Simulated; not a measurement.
# BiCsI3, PBEsol: a self-consistent calculation at fixed positions

Program: an electronic-structure code (development build), plane waves with its own PAW datasets. The cell is a known structure type with other elements put in, at an estimated volume. It was generated, and needn't be a real material.

## Input

Lengths are in Å, energies in eV and positions fractional. Keys for the starting density, mixing and convergence are left out.

```yaml
crystal:
  lattice:
    - [6.058079, 0.0, 0.0]
    - [0.0, 6.058079, 0.0]
    - [0.0, 0.0, 6.058079]
  atoms:
    - { symbol: Bi, position: [0.0, 0.0, 0.0] }
    - { symbol: Cs, position: [0.5, 0.5, 0.5] }
    - { symbol: I, position: [0.5, 0.0, 0.0] }
    - { symbol: I, position: [0.0, 0.5, 0.0] }
    - { symbol: I, position: [0.0, 0.0, 0.5] }
kpoints:
  mp_grid: { grid: [3, 3, 3], shift: [0.0, 0.0, 0.0] }
magnetization:
  spin_polarized: false
scf:
  occupations: { method: fermi_dirac, width: 0.1128 }
  lower_state_search: "off"
hamiltonian:
  pseudopotentials: { kind: paw }
  xc: pbesol
basis:
  ecutwfc: 420
```

## Result

- Free energy: -40127.9796 eV per cell, -8025.5959 eV per atom (its zero depends on the PAW datasets)
- Energy extrapolated to zero smearing: -40127.8797 eV per cell
- Valence electrons: 75
- k-points at the start of the run: 4
- Spin: not polarised

Electrons near each atom are the smooth valence density's integral over a sphere (radii in Å: Bi 1.40, Cs 1.40, I 1.40). The spheres may overlap, only waves up to 11 Å⁻¹ are summed, and the values aren't ionic charges.

| Atom | Electrons |
|---|---|
| Bi 1 | 12.78 |
| Cs 2 | 6.66 |
| I 3 | 15.11 |
| I 4 | 15.11 |
| I 5 | 15.11 |

Long-wave Fourier components of the smooth valence density, as its integral over the cell times exp(-iG·r), in electrons:

| h k l | d, Å | Re | Im |
|---|---|---|---|
| 0 0 1 | 6.058 | 20.6 | 0.00 |
| 0 1 0 | 6.058 | 20.6 | 0.00 |
| 1 0 0 | 6.058 | 20.6 | 0.00 |
| 0 1 1 | 4.284 | 2.57 | 0.00 |
| 0 1 -1 | 4.284 | 2.57 | 0.00 |
| 1 0 1 | 4.284 | 2.57 | 0.00 |
| 1 0 -1 | 4.284 | 2.57 | 0.00 |
| 1 1 0 | 4.284 | 2.57 | 0.00 |
| 1 -1 0 | 4.284 | 2.57 | 0.00 |
| 1 1 1 | 3.498 | -29.0 | 0.00 |
| 1 1 -1 | 3.498 | -29.0 | 0.00 |
| 1 -1 1 | 3.498 | -29.0 | 0.00 |
| 1 -1 -1 | 3.498 | -29.0 | 0.00 |
| 0 0 2 | 3.029 | 41.5 | 0.00 |

This state isn't known to be the ground state.
